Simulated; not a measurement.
# Si4Fe2Ho4, PBE: a self-consistent calculation at fixed positions

Program: an electronic-structure code (development build), plane waves with its own PAW datasets. The cell is a known structure type with other elements put in, at an estimated volume. It was generated, and needn't be a real material.

## Input

Lengths are in Å, energies in eV and positions fractional. Keys for the starting density, mixing and convergence are left out.

```yaml
crystal:
  lattice:
    - [0.0, 4.141258, 0.0]
    - [5.269586, -2.070629, 0.0]
    - [-0.450962, 2.070629, -8.750565]
  atoms:
    - { symbol: Si, position: [0.3509, 0.265, 0.5632] }
    - { symbol: Si, position: [0.6491, 0.735, 0.4368] }
    - { symbol: Fe, position: [0.2727, 0.9178, 0.3724] }
    - { symbol: Fe, position: [0.7273, 0.0822, 0.6276] }
    - { symbol: Ho, position: [0.99825, 0.67044, 0.67394] }
    - { symbol: Ho, position: [0.00175, 0.32956, 0.32606] }
    - { symbol: Ho, position: [0.18904, 0.26976, 0.89168] }
    - { symbol: Ho, position: [0.81096, 0.73024, 0.10832] }
    - { symbol: Si, position: [0.497, 0.8706, 0.8766] }
    - { symbol: Si, position: [0.503, 0.1294, 0.1234] }
kpoints:
  mp_grid: { grid: [5, 4, 2], shift: [0.5, 0.5, 0.5] }
magnetization:
  spin_polarized: false
scf:
  occupations: { method: fermi_dirac, width: 0.0237 }
  lower_state_search: "off"
hamiltonian:
  pseudopotentials: { kind: paw }
  xc: pbe
basis:
  ecutwfc: 420
```

## Result

- Free energy: -56776.3622 eV per cell, -5677.6362 eV per atom (its zero depends on the PAW datasets)
- Energy extrapolated to zero smearing: -56776.1992 eV per cell
- Valence electrons: 132
- k-points at the start of the run: 20
- Spin: not polarised

Electrons near each atom are the smooth valence density's integral over a sphere (radii in Å: Si 1.40, Fe 1.40, Ho 1.40). The spheres may overlap, only waves up to 11 Å⁻¹ are summed, and the values aren't ionic charges.

| Atom | Electrons |
|---|---|
| Si 1 | 3.56 |
| Si 2 | 3.56 |
| Fe 3 | 15.87 |
| Fe 4 | 15.87 |
| Ho 5 | 19.04 |
| Ho 6 | 19.04 |
| Ho 7 | 19.01 |
| Ho 8 | 19.01 |
| Si 9 | 3.46 |
| Si 10 | 3.46 |

Long-wave Fourier components of the smooth valence density, as its integral over the cell times exp(-iG·r), in electrons:

| h k l | d, Å | Re | Im |
|---|---|---|---|
| 0 0 1 | 8.751 | -10.3 | 0.00 |
| 0 1 0 | 5.263 | 6.69 | 0.00 |
| 0 1 -1 | 4.616 | -13.5 | 0.00 |
| 0 1 1 | 4.411 | -5.67 | 0.00 |
| 0 0 2 | 4.375 | -10.0 | 0.00 |
| 1 0 0 | 3.779 | 33.3 | 0.00 |
| 1 -1 1 | 3.779 | 33.3 | 0.00 |
| 1 0 1 | 3.749 | -2.63 | 0.00 |
| 1 -1 0 | 3.749 | -2.63 | 0.00 |
| 0 1 -2 | 3.453 | -26.7 | 0.00 |
| 0 1 2 | 3.282 | 38.9 | 0.00 |
| 1 0 -1 | 3.244 | -3.20 | 0.00 |
| 1 -1 2 | 3.244 | -3.20 | 0.00 |
| 1 0 2 | 3.188 | 32.9 | 0.00 |

This state isn't known to be the ground state.
